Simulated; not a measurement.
# Cu5Sr, PBE: a self-consistent calculation at fixed positions

Program: an electronic-structure code (development build), plane waves with its own PAW datasets. The cell is strained, with displaced atoms. It was generated, and needn't be a real material.

## Input

Lengths are in Å, energies in eV and positions fractional. Keys for the starting density, mixing and convergence are left out.

```yaml
crystal:
  lattice:
    - [5.323764, -0.066348, -0.001646]
    - [-2.719341, 4.625606, -0.061672]
    - [-0.001269, -0.055662, 4.158282]
  atoms:
    - { symbol: Cu, position: [0.327261, 0.663852, 0.989188] }
    - { symbol: Cu, position: [0.660434, 0.335919, 0.000636] }
    - { symbol: Sr, position: [0.996195, 0.004563, 0.997319] }
    - { symbol: Cu, position: [0.493143, 0.992627, 0.492906] }
    - { symbol: Cu, position: [0.504152, 0.497176, 0.510827] }
    - { symbol: Cu, position: [0.996928, 0.497536, 0.501722] }
kpoints:
  mp_grid: { grid: [4, 4, 4], shift: [0.5, 0.0, 0.0] }
magnetization:
  spin_polarized: false
scf:
  occupations: { method: fermi_dirac }
  lower_state_search: "off"
hamiltonian:
  pseudopotentials: { kind: paw }
  xc: pbe
basis:
  ecutwfc: 420
```

## Result

- Free energy: -36670.5619 eV per cell, -6111.7603 eV per atom (its zero depends on the PAW datasets)
- Energy extrapolated to zero smearing: -36670.5277 eV per cell
- Valence electrons: 105
- k-points at the start of the run: 32
- Spin: not polarised

Electrons near each atom are the smooth valence density's integral over a sphere (radii in Å: Cu 1.40, Sr 1.40). The spheres may overlap, only waves up to 11 Å⁻¹ are summed, and the values aren't ionic charges.

| Atom | Electrons |
|---|---|
| Cu 1 | 18.54 |
| Cu 2 | 18.55 |
| Sr 3 | 8.03 |
| Cu 4 | 18.54 |
| Cu 5 | 18.51 |
| Cu 6 | 18.57 |

Long-wave Fourier components of the smooth valence density, as the integral over the cell of the density times exp(-iG·r), in electrons:

| h k l | d, Å | Re | Im |
|---|---|---|---|
| 1 -1 0 | 4.655 | -26.4 | -1.01 |
| 0 1 0 | 4.590 | -27.3 | 0.01 |
| 1 0 0 | 4.556 | -26.8 | -0.45 |
| 0 0 1 | 4.157 | -9.98 | 1.72 |
| 0 1 -1 | 3.123 | 5.30 | 1.87 |
| 1 -1 1 | 3.120 | 4.50 | 1.44 |
| 1 0 -1 | 3.093 | 3.88 | 0.08 |
| 1 -1 -1 | 3.081 | 6.18 | -0.76 |
| 1 0 1 | 3.049 | 5.56 | -1.00 |
| 0 1 1 | 3.041 | 3.45 | -2.58 |
| 1 -2 0 | 2.682 | 17.7 | 2.72 |
| 2 -1 0 | 2.661 | 17.6 | 3.59 |
| 1 1 0 | 2.625 | 17.5 | -0.75 |
| 2 -2 0 | 2.328 | 27.7 | -1.78 |

This state isn't known to be the ground state.
